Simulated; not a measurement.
# SeB6, PBEsol: a self-consistent calculation at fixed positions

Program: an electronic-structure code (development build), plane waves with its own PAW datasets. The cell is a known structure type with other elements put in, then strained and with its atoms displaced. It was generated, and needn't be a real material.

## Input

Lengths are in Å, energies in eV and positions fractional. Keys for the starting density, mixing and convergence are left out.

```yaml
crystal:
  lattice:
    - [4.080964, -0.028052, 0.011469]
    - [-0.028052, 4.108487, 0.029466]
    - [0.011469, 0.029466, 4.09134]
  atoms:
    - { symbol: Se, position: [0.010237, 0.031062, 0.964382] }
    - { symbol: B, position: [0.433465, 0.49549, 0.209628] }
    - { symbol: B, position: [0.52076, 0.497325, 0.799953] }
    - { symbol: B, position: [0.221061, 0.474494, 0.516831] }
    - { symbol: B, position: [0.771778, 0.501752, 0.522643] }
    - { symbol: B, position: [0.52009, 0.209675, 0.501076] }
    - { symbol: B, position: [0.510543, 0.807819, 0.53676] }
kpoints:
  mp_grid: { grid: [5, 5, 5], shift: [0.0, 0.5, 0.0] }
magnetization:
  spin_polarized: false
scf:
  occupations: { method: cold, width: 0.2767 }
  lower_state_search: "off"
hamiltonian:
  pseudopotentials: { kind: paw }
  xc: pbesol
basis:
  ecutwfc: 420
```

## Result

- Free energy: -6333.9147 eV per cell, -904.8450 eV per atom (its zero depends on the PAW datasets)
- Energy extrapolated to zero smearing: -6333.9185 eV per cell
- Valence electrons: 34
- k-points at the start of the run: 63
- Spin: not polarised

Electrons near each atom are the smooth valence density's integral over a sphere (radii in Å: Se 1.40, B 1.15). The spheres may overlap, only waves up to 11 Å⁻¹ are summed, and the values aren't ionic charges.

| Atom | Electrons |
|---|---|
| Se 1 | 14.55 |
| B 2 | 3.50 |
| B 3 | 3.86 |
| B 4 | 3.71 |
| B 5 | 3.75 |
| B 6 | 3.85 |
| B 7 | 3.49 |

Long-wave Fourier components of the smooth valence density, as its integral over the cell times exp(-iG·r), in electrons:

| h k l | d, Å | Re | Im |
|---|---|---|---|
| 0 1 0 | 4.108 | 5.64 | -2.94 |
| 0 0 1 | 4.091 | 5.53 | 3.74 |
| 1 0 0 | 4.081 | 5.49 | -0.95 |
| 0 1 1 | 2.920 | 11.4 | 0.37 |
| 1 -1 0 | 2.915 | 12.0 | 1.69 |
| 1 0 1 | 2.897 | 11.1 | 0.93 |
| 1 0 -1 | 2.881 | 12.3 | -2.93 |
| 0 1 -1 | 2.878 | 11.0 | -3.70 |
| 1 1 0 | 2.875 | 11.3 | -2.16 |
| 1 -1 -1 | 2.381 | 9.89 | -0.80 |
| 1 1 1 | 2.368 | 11.1 | -0.41 |
| 1 -1 1 | 2.367 | 9.96 | 3.27 |
| 1 1 -1 | 2.337 | 8.53 | -4.25 |
| 0 2 0 | 2.054 | 8.96 | -2.68 |

This state isn't known to be the ground state.
